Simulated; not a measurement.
# Hg2In4S8, PBEsol: a self-consistent calculation at fixed positions

Program: an electronic-structure code (development build), plane waves with its own PAW datasets. The cell matches entry 9012324 of the Crystallography Open Database, at 1.033 times its volume per atom.

## Input

Lengths are in Å, energies in eV and positions fractional. Keys for the starting density, mixing and convergence are left out.

```yaml
crystal:
  lattice:
    - [0.0, 5.46512237, 5.46512237]
    - [5.46512237, 0.0, 5.46512237]
    - [5.46512237, 5.46512237, 0.0]
  atoms:
    - { symbol: Hg, position: [0.0, 0.0, 0.0] }
    - { symbol: Hg, position: [0.25, 0.25, 0.25] }
    - { symbol: In, position: [0.625, 0.625, 0.625] }
    - { symbol: In, position: [0.125, 0.625, 0.625] }
    - { symbol: In, position: [0.625, 0.625, 0.125] }
    - { symbol: In, position: [0.625, 0.125, 0.625] }
    - { symbol: S, position: [0.388, 0.388, 0.388] }
    - { symbol: S, position: [0.414, 0.862, 0.862] }
    - { symbol: S, position: [0.388, 0.388, 0.836] }
    - { symbol: S, position: [0.862, 0.414, 0.862] }
    - { symbol: S, position: [0.836, 0.388, 0.388] }
    - { symbol: S, position: [0.862, 0.862, 0.862] }
    - { symbol: S, position: [0.388, 0.836, 0.388] }
    - { symbol: S, position: [0.862, 0.862, 0.414] }
kpoints:
  mp_grid: { grid: [3, 3, 3], shift: [0.0, 0.0, 0.0] }
magnetization:
  spin_polarized: false
scf:
  occupations: { method: fermi_dirac }
  lower_state_search: "off"
hamiltonian:
  pseudopotentials: { kind: paw }
  xc: pbesol
basis:
  ecutwfc: 420
```

## Result

- Free energy: -56523.6963 eV per cell, -4037.4069 eV per atom (its zero depends on the PAW datasets)
- Energy extrapolated to zero smearing: -56523.6842 eV per cell
- Valence electrons: 140
- k-points at the start of the run: 4
- Spin: not polarised

Electrons near each atom are the smooth valence density's integral over a sphere (radii in Å: Hg 1.40, In 1.40, S 1.32). The spheres may overlap, only waves up to 11 Å⁻¹ are summed, and the values aren't ionic charges.

| Atom | Electrons |
|---|---|
| Hg 1 | 18.51 |
| Hg 2 | 18.51 |
| In 3 | 11.48 |
| In 4 | 11.48 |
| In 5 | 11.48 |
| In 6 | 11.48 |
| S 7 | 5.32 |
| S 8 | 5.32 |
| S 9 | 5.32 |
| S 10 | 5.32 |
| S 11 | 5.32 |
| S 12 | 5.32 |
| S 13 | 5.32 |
| S 14 | 5.32 |

Long-wave Fourier components of the smooth valence density, as its integral over the cell times exp(-iG·r), in electrons:

| h k l | d, Å | Re | Im |
|---|---|---|---|
| 0 1 0 | 6.311 | -1.50 | 1.50 |
| 1 0 0 | 6.311 | -1.50 | 1.50 |
| 0 0 1 | 6.311 | -1.50 | 1.50 |
| 1 1 1 | 6.311 | -1.50 | -1.50 |
| 0 1 -1 | 3.864 | 30.3 | 0.00 |
| 1 0 -1 | 3.864 | 30.3 | 0.00 |
| 1 1 2 | 3.864 | 30.3 | 0.00 |
| 1 2 1 | 3.864 | 30.3 | 0.00 |
| 1 -1 0 | 3.864 | 30.3 | 0.00 |
| 2 1 1 | 3.864 | 30.3 | 0.00 |
| 0 1 2 | 3.296 | 24.1 | 24.1 |
| 0 2 1 | 3.296 | 24.1 | 24.1 |
| 1 0 2 | 3.296 | 24.1 | 24.1 |
| 1 2 0 | 3.296 | 24.1 | 24.1 |

This state isn't known to be the ground state.
